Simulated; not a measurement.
# Al2HgAu4, r2SCAN: a self-consistent calculation at fixed positions

Program: an electronic-structure code (development build), plane waves with its own PAW datasets. The cell is a known structure type with other elements put in, at an estimated volume. It was generated, and needn't be a real material.

## Input

Lengths are in Å, energies in eV and positions fractional. Keys for the starting density, mixing and convergence are left out.

```yaml
crystal:
  lattice:
    - [0.0, 5.406882, 0.0]
    - [5.406882, 0.0, 0.0]
    - [2.703441, 2.703441, -5.054173]
  atoms:
    - { symbol: Al, position: [0.5, 0.5, 0.0] }
    - { symbol: Hg, position: [0.0, 0.0, 0.0] }
    - { symbol: Al, position: [0.75, 0.25, 0.5] }
    - { symbol: Au, position: [0.397, 0.417, 0.726] }
    - { symbol: Au, position: [0.583, 0.123, 0.274] }
    - { symbol: Au, position: [0.877, 0.857, 0.726] }
    - { symbol: Au, position: [0.143, 0.603, 0.274] }
kpoints:
  mp_grid: { grid: [4, 4, 4], shift: [0.0, 0.0, 0.0] }
magnetization:
  spin_polarized: false
scf:
  occupations: { method: fermi_dirac }
  lower_state_search: "off"
hamiltonian:
  pseudopotentials: { kind: paw }
  xc: r2scan
basis:
  ecutwfc: 500
```

## Result

- Free energy: -67559.2802 eV per cell, -9651.3257 eV per atom (its zero depends on the PAW datasets)
- Energy extrapolated to zero smearing: -67559.2359 eV per cell
- Valence electrons: 102
- k-points at the start of the run: 14
- Spin: not polarised

Electrons near each atom are the smooth valence density's integral over a sphere (radii in Å: Al 1.40, Hg 1.40, Au 1.40). The spheres may overlap, only waves up to 11 Å⁻¹ are summed, and the values aren't ionic charges.

| Atom | Electrons |
|---|---|
| Al 1 | 3.26 |
| Hg 2 | 19.02 |
| Al 3 | 2.92 |
| Au 4 | 18.13 |
| Au 5 | 18.13 |
| Au 6 | 18.13 |
| Au 7 | 18.13 |

Long-wave Fourier components of the smooth valence density, as its integral over the cell times exp(-iG·r), in electrons:

| h k l | d, Å | Re | Im |
|---|---|---|---|
| 0 0 1 | 5.054 | 7.23 | 0.00 |
| 0 1 0 | 4.768 | 9.68 | 1.31 |
| 0 1 1 | 4.768 | 9.68 | -1.31 |
| 1 0 0 | 4.768 | 9.68 | -1.31 |
| 1 0 1 | 4.768 | 9.68 | 1.31 |
| 1 1 1 | 3.823 | 15.5 | 0.00 |
| 1 -1 0 | 3.823 | 15.5 | 0.00 |
| 1 1 0 | 3.049 | 13.6 | 46.1 |
| 1 1 2 | 3.049 | 13.6 | -46.1 |
| 1 -1 1 | 3.049 | 13.6 | 46.1 |
| 1 -1 -1 | 3.049 | 13.6 | -46.1 |
| 0 1 2 | 2.860 | 16.4 | -1.77 |
| 0 1 -1 | 2.860 | 16.4 | 1.77 |
| 1 0 2 | 2.860 | 16.4 | 1.77 |

This state isn't known to be the ground state.
